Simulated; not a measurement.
# Mg3Gd3Pt3, PBE: a self-consistent calculation at fixed positions

Program: an electronic-structure code (development build), plane waves with its own PAW datasets. The cell is disordered. It was generated, and needn't be a real material.

## Input

Lengths are in Å, energies in eV and positions fractional. Keys for the starting density, mixing and convergence are left out.

```yaml
crystal:
  lattice:
    - [5.984753, 1.088292, -1.322931]
    - [0.329839, 5.668306, -1.000866]
    - [0.687433, 0.840374, 6.297487]
  atoms:
    - { symbol: Mg, position: [0.276164, 0.921756, 0.774776] }
    - { symbol: Mg, position: [0.149912, 0.640397, 0.056725] }
    - { symbol: Mg, position: [0.389808, 0.064143, 0.33671] }
    - { symbol: Gd, position: [0.895972, 0.097252, 0.260859] }
    - { symbol: Gd, position: [0.798737, 0.890672, 0.721278] }
    - { symbol: Gd, position: [0.520978, 0.49793, 0.524199] }
    - { symbol: Pt, position: [0.576552, 0.68549, 0.101036] }
    - { symbol: Pt, position: [0.986016, 0.354376, 0.739437] }
    - { symbol: Pt, position: [0.459476, 0.261047, 0.939732] }
kpoints:
  mp_grid: { grid: [3, 3, 3], shift: [0.0, 0.0, 0.0] }
magnetization:
  spin_polarized: false
scf:
  occupations: { method: fermi_dirac }
  lower_state_search: "off"
hamiltonian:
  pseudopotentials: { kind: paw }
  xc: pbe
basis:
  ecutwfc: 420
```

## Result

- Free energy: -71318.5534 eV per cell, -7924.2837 eV per atom (its zero depends on the PAW datasets)
- Energy extrapolated to zero smearing: -71317.2378 eV per cell
- Valence electrons: 138
- k-points at the start of the run: 14
- Spin: not polarised

Electrons near each atom are the smooth valence density's integral over a sphere (radii in Å: Mg 1.40, Gd 1.40, Pt 1.40). The spheres may overlap, only waves up to 11 Å⁻¹ are summed, and the values aren't ionic charges.

| Atom | Electrons |
|---|---|
| Mg 1 | 9.15 |
| Mg 2 | 9.08 |
| Mg 3 | 9.02 |
| Gd 4 | 15.83 |
| Gd 5 | 15.91 |
| Gd 6 | 15.88 |
| Pt 7 | 16.84 |
| Pt 8 | 16.83 |
| Pt 9 | 16.89 |

Long-wave Fourier components of the smooth valence density, as the integral over the cell of the density times exp(-iG·r), in electrons:

| h k l | d, Å | Re | Im |
|---|---|---|---|
| 0 0 1 | 6.368 | 12.7 | 12.7 |
| 1 0 0 | 5.987 | -15.1 | 8.95 |
| 0 1 0 | 5.561 | 2.47 | -5.29 |
| 1 1 0 | 4.740 | 7.77 | -2.85 |
| 1 0 -1 | 4.538 | -4.91 | -17.9 |
| 0 1 -1 | 4.218 | -5.38 | 11.3 |
| 1 0 1 | 4.205 | -3.79 | 2.60 |
| 0 1 1 | 4.159 | 1.81 | -0.29 |
| 1 1 -1 | 3.942 | -4.70 | 23.4 |
| 1 1 1 | 3.676 | -12.4 | -5.29 |
| 1 -1 0 | 3.628 | 15.0 | 9.22 |
| 1 -1 -1 | 3.204 | -12.4 | 1.00 |
| 0 0 2 | 3.184 | -15.1 | -6.39 |
| 1 -1 1 | 3.103 | -2.24 | -5.27 |

This state isn't known to be the ground state. Spin polarisation was switched off, and a magnetic state may lie much lower.
